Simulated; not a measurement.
# CuPrO3, PBE0: a self-consistent calculation at fixed positions

Program: an electronic-structure code (development build), plane waves with its own PAW datasets. The cell is a known structure type with other elements put in, at an estimated volume. It was generated, and needn't be a real material.

## Input

Lengths are in Å, energies in eV and positions fractional. Keys for the starting density, mixing and convergence are left out.

```yaml
crystal:
  lattice:
    - [3.864648, 0.0, 0.0]
    - [0.0, 3.864648, 0.0]
    - [0.0, 0.0, 3.864648]
  atoms:
    - { symbol: Cu, position: [0.5, 0.5, 0.5], spin: 0.7 }
    - { symbol: Pr, position: [0.0, 0.0, 0.0], spin: 1.4 }
    - { symbol: O, position: [0.5, 0.5, 0.0] }
    - { symbol: O, position: [0.0, 0.5, 0.5] }
    - { symbol: O, position: [0.5, 0.0, 0.5] }
  symmetry: { detect: false, time_reversal: true }
kpoints:
  mp_grid: { grid: [3, 3, 3], shift: [0, 0, 0] }
magnetization:
  spin_polarized: true
scf:
  occupations: { method: fermi_dirac }
hamiltonian:
  pseudopotentials: { kind: paw }
  xc: pbe0
basis:
  ecutwfc: 420
```

## Result

The hybrid ran on the mesh above. Its free energy and density were then corrected to a 5×5×5 mesh, by adding the change that a PBE run showed between the two meshes.

- Free energy: -15264.1082 eV per cell, -3052.8216 eV per atom (its zero depends on the PAW datasets)
- Valence electrons: 50
- k-points at the start of the run: 14
- Spin: collinear
- Total spin moment of the cell: about 1.8 μB

Electrons near each atom are the smooth valence density's integral over a sphere (radii in Å: Cu 1.40, Pr 1.40, O 0.95). The spheres may overlap, only waves up to 11 Å⁻¹ are summed, and the values aren't ionic charges. The spin moments are the program's own, from other spheres that don't overlap.

| Atom | Electrons | Spin moment, μB |
|---|---|---|
| Cu 1 | 19.79 | 0.04 |
| Pr 2 | 10.03 | 1.97 |
| O 3 | 5.69 | 0.00 |
| O 4 | 5.69 | 0.01 |
| O 5 | 5.68 | -0.01 |

Long-wave Fourier components of the smooth valence density, as its integral over the cell times exp(-iG·r), in electrons:

| h k l | d, Å | Re | Im |
|---|---|---|---|
| 0 0 1 | 3.865 | -13.6 | 0.00 |
| 0 1 0 | 3.865 | -13.6 | 0.00 |
| 1 0 0 | 3.865 | -13.6 | 0.00 |
| 0 1 1 | 2.733 | 14.3 | 0.00 |
| 0 1 -1 | 2.733 | 14.4 | 0.00 |
| 1 0 1 | 2.733 | 14.3 | 0.00 |
| 1 0 -1 | 2.733 | 14.3 | 0.00 |
| 1 1 0 | 2.733 | 14.3 | 0.00 |
| 1 -1 0 | 2.733 | 14.4 | 0.00 |
| 1 1 1 | 2.231 | 1.37 | 0.00 |
| 1 1 -1 | 2.231 | 1.36 | 0.00 |
| 1 -1 1 | 2.231 | 1.42 | 0.00 |
| 1 -1 -1 | 2.231 | 1.37 | 0.00 |
| 0 0 2 | 1.932 | 21.7 | 0.00 |

This state isn't known to be the ground state. A hybrid can settle in a wrong state on a partly filled d or f shell, so these values are doubtful.
